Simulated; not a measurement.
# Cu4S7Sm4, r2SCAN: a self-consistent calculation at fixed positions

Program: an electronic-structure code (development build), plane waves with its own PAW datasets. The cell is a crystal's, with a point defect. It was generated, and needn't be a real material.

## Input

Lengths are in Å, energies in eV and positions fractional. Keys for the starting density, mixing and convergence are left out.

```yaml
crystal:
  lattice:
    - [6.696289, -0.059333, 0.094555]
    - [-0.065164, 7.196321, 0.161215]
    - [-0.927209, 0.161218, 6.87814]
  atoms:
    - { symbol: Cu, position: [0.410189, 0.157524, 0.432992] }
    - { symbol: Cu, position: [0.586177, 0.654585, 0.06763] }
    - { symbol: Cu, position: [0.581977, 0.839615, 0.562657] }
    - { symbol: Cu, position: [0.412531, 0.346562, 0.942965] }
    - { symbol: S, position: [0.408566, 0.613244, 0.723967] }
    - { symbol: S, position: [0.583999, 0.119557, 0.77931] }
    - { symbol: S, position: [0.590073, 0.382065, 0.278541] }
    - { symbol: S, position: [0.40817, 0.882963, 0.215616] }
    - { symbol: S, position: [0.91724, 0.729106, 0.996512] }
    - { symbol: S, position: [0.916775, 0.765823, 0.50642] }
    - { symbol: S, position: [0.072561, 0.272645, 0.998722] }
    - { symbol: Sm, position: [0.810164, 0.047361, 0.19789] }
    - { symbol: Sm, position: [0.195056, 0.551162, 0.305989] }
    - { symbol: Sm, position: [0.201461, 0.953951, 0.79854] }
    - { symbol: Sm, position: [0.808655, 0.444576, 0.69597] }
kpoints:
  mp_grid: { grid: [3, 3, 3], shift: [0.0, 0.0, 0.0] }
magnetization:
  spin_polarized: false
scf:
  occupations: { method: gaussian, width: 0.0475 }
  lower_state_search: standard
hamiltonian:
  pseudopotentials: { kind: paw }
  xc: r2scan
basis:
  ecutwfc: 500
```

## Result

- Free energy: -65898.3818 eV per cell, -4393.2255 eV per atom (its zero depends on the PAW datasets)
- Energy extrapolated to zero smearing: -65898.3593 eV per cell
- Valence electrons: 182
- k-points at the start of the run: 14
- Spin: not polarised

Electrons near each atom are the smooth valence density's integral over a sphere (radii in Å: Cu 1.40, S 1.32, Sm 1.40). The spheres may overlap, only waves up to 11 Å⁻¹ are summed, and the values aren't ionic charges.

| Atom | Electrons |
|---|---|
| Cu 1 | 18.40 |
| Cu 2 | 18.55 |
| Cu 3 | 18.52 |
| Cu 4 | 18.54 |
| S 5 | 5.42 |
| S 6 | 5.40 |
| S 7 | 5.42 |
| S 8 | 5.40 |
| S 9 | 5.40 |
| S 10 | 5.43 |
| S 11 | 5.42 |
| Sm 12 | 13.61 |
| Sm 13 | 13.61 |
| Sm 14 | 13.60 |
| Sm 15 | 13.64 |

Long-wave Fourier components of the smooth valence density, as the integral over the cell of the density times exp(-iG·r), in electrons:

| h k l | d, Å | Re | Im |
|---|---|---|---|
| 0 1 0 | 7.190 | -1.60 | 5.04 |
| 0 0 1 | 6.885 | 5.10 | -0.97 |
| 1 0 0 | 6.649 | -46.4 | 1.32 |
| 1 0 -1 | 5.096 | 3.55 | -2.38 |
| 0 1 1 | 5.088 | -18.8 | -4.96 |
| 1 -1 0 | 4.911 | 15.0 | -3.51 |
| 0 1 -1 | 4.865 | -18.9 | -5.32 |
| 1 1 0 | 4.852 | -15.4 | 2.63 |
| 1 0 1 | 4.521 | 3.60 | -0.77 |
| 1 -1 -1 | 4.243 | 8.50 | 5.46 |
| 1 1 -1 | 4.077 | 3.53 | -2.37 |
| 1 1 1 | 3.865 | 51.1 | -2.82 |
| 1 -1 1 | 3.791 | 53.2 | 1.24 |
| 0 2 0 | 3.595 | -0.28 | 0.90 |

This state isn't known to be the ground state. Spin polarisation was switched off, and a magnetic state may lie much lower.
